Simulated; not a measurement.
# FeSi2, LDA with spin-orbit coupling: a self-consistent calculation at fixed positions

Program: an electronic-structure code (development build), plane waves with its own PAW datasets. The cell is strained, with displaced atoms. It was generated, and needn't be a real material.

## Input

Lengths are in Å, energies in eV and positions fractional. Keys for the starting density, mixing and convergence are left out.

```yaml
crystal:
  lattice:
    - [2.702486, 0.021905, -0.007163]
    - [0.021905, 2.679715, 0.032393]
    - [-0.013685, 0.06189, 5.172026]
  atoms:
    - { symbol: Fe, position: [0.05447, 0.98774, 0.000969], spin: 4, spin_axis: [-0.00265, 0.01197, 0.99992] }
    - { symbol: Si, position: [0.533185, 0.595235, 0.251522] }
    - { symbol: Si, position: [0.539924, 0.447799, 0.737887] }
kpoints:
  mp_grid: { grid: [7, 7, 4], shift: [0.0, 0.0, 0.0] }
magnetization:
  noncollinear: true
  spin_orbit: true
scf:
  occupations: { method: fermi_dirac }
hamiltonian:
  pseudopotentials: { kind: paw_fr }
  xc: lda
basis:
  ecutwfc: 420
```

## Result

- Free energy: -5638.5125 eV per cell, -1879.5042 eV per atom (its zero depends on the PAW datasets)
- Energy extrapolated to zero smearing: -5638.4906 eV per cell
- Valence electrons: 24
- k-points at the start of the run: 196
- Spin: spinor wavefunctions, with every site's spin moment under 0.01 μB

Electrons near each atom are the smooth valence density's integral over a sphere (radii in Å: Fe 1.40, Si 1.40). The spheres may overlap, only waves up to 11 Å⁻¹ are summed, and the values aren't ionic charges.

| Atom | Electrons |
|---|---|
| Fe 1 | 16.97 |
| Si 2 | 4.03 |
| Si 3 | 3.81 |

Long-wave Fourier components of the smooth valence density, as its integral over the cell times exp(-iG·r), in electrons:

| h k l | d, Å | Re | Im |
|---|---|---|---|
| 0 0 1 | 5.171 | 14.0 | -0.10 |
| 1 0 0 | 2.702 | 8.74 | -3.32 |
| 0 1 0 | 2.679 | 9.45 | 1.05 |
| 0 0 2 | 2.585 | 9.24 | -0.23 |
| 0 1 1 | 2.402 | 10.4 | 0.68 |
| 1 0 -1 | 2.400 | 9.41 | -3.29 |
| 1 0 1 | 2.389 | 9.27 | -3.39 |
| 0 1 -1 | 2.356 | 9.37 | 0.90 |
| 1 1 0 | 1.918 | 7.77 | -2.11 |
| 1 -1 0 | 1.887 | 7.16 | -3.21 |
| 0 1 2 | 1.883 | 7.75 | 0.49 |
| 1 0 -2 | 1.873 | 7.20 | -2.47 |
| 1 0 2 | 1.863 | 7.06 | -2.63 |
| 0 1 -2 | 1.838 | 7.27 | 0.72 |

This state isn't known to be the ground state.
